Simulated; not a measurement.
# In2Ag2Se4, r2SCAN with spin-orbit coupling: a self-consistent calculation at fixed positions

Program: an electronic-structure code (development build), plane waves with its own PAW datasets. The cell is a known structure type with other elements put in, at an estimated volume. It was generated, and needn't be a real material.

## Input

Lengths are in Å, energies in eV and positions fractional. Keys for the starting density, mixing and convergence are left out.

```yaml
crystal:
  lattice:
    - [0.0, 6.17222, 0.0]
    - [6.17222, 0.0, 0.0]
    - [3.08611, 3.08611, -5.881256]
  atoms:
    - { symbol: In, position: [0.5, 0.5, 0.0] }
    - { symbol: In, position: [0.25, 0.75, 0.5] }
    - { symbol: Ag, position: [0.0, 0.0, 0.0] }
    - { symbol: Ag, position: [0.75, 0.25, 0.5] }
    - { symbol: Se, position: [0.375, 0.3889, 0.75] }
    - { symbol: Se, position: [0.6111, 0.125, 0.25] }
    - { symbol: Se, position: [0.875, 0.8611, 0.75] }
    - { symbol: Se, position: [0.1389, 0.625, 0.25] }
kpoints:
  mp_grid: { grid: [4, 4, 3], shift: [0.0, 0.0, 0.0] }
magnetization:
  noncollinear: true
  spin_orbit: true
scf:
  occupations: { method: fermi_dirac, width: 0.0833 }
hamiltonian:
  pseudopotentials: { kind: paw_fr }
  xc: r2scan
basis:
  ecutwfc: 500
```

## Result

- Free energy: -48300.5267 eV per cell, -6037.5658 eV per atom (its zero depends on the PAW datasets)
- Energy extrapolated to zero smearing: -48300.5254 eV per cell
- Valence electrons: 128
- k-points at the start of the run: 17
- Spin: spinor wavefunctions, with every site's spin moment under 0.01 μB

Electrons near each atom are the smooth valence density's integral over a sphere (radii in Å: In 1.40, Ag 1.40, Se 1.40). The spheres may overlap, only waves up to 11 Å⁻¹ are summed, and the values aren't ionic charges.

| Atom | Electrons |
|---|---|
| In 1 | 11.49 |
| In 2 | 11.49 |
| Ag 3 | 18.02 |
| Ag 4 | 18.02 |
| Se 5 | 15.11 |
| Se 6 | 15.11 |
| Se 7 | 15.11 |
| Se 8 | 15.11 |

Long-wave Fourier components of the smooth valence density, as its integral over the cell times exp(-iG·r), in electrons:

| h k l | d, Å | Re | Im |
|---|---|---|---|
| 0 1 0 | 5.465 | 4.26 | -4.26 |
| 0 1 1 | 5.465 | 4.26 | 4.26 |
| 1 0 0 | 5.465 | 4.26 | 4.26 |
| 1 0 1 | 5.465 | 4.26 | -4.26 |
| 1 1 0 | 3.505 | 44.8 | 47.6 |
| 1 1 2 | 3.505 | 44.8 | -47.6 |
| 1 -1 1 | 3.505 | 44.8 | 47.6 |
| 1 -1 -1 | 3.505 | 44.8 | -47.6 |
| 0 1 2 | 3.309 | 6.90 | -6.90 |
| 0 1 -1 | 3.309 | 6.90 | 6.90 |
| 1 0 2 | 3.309 | 6.90 | 6.90 |
| 1 0 -1 | 3.309 | 6.90 | -6.90 |
| 0 2 1 | 3.086 | -2.77 | 0.00 |
| 2 0 1 | 3.086 | -2.77 | 0.00 |

This state isn't known to be the ground state.
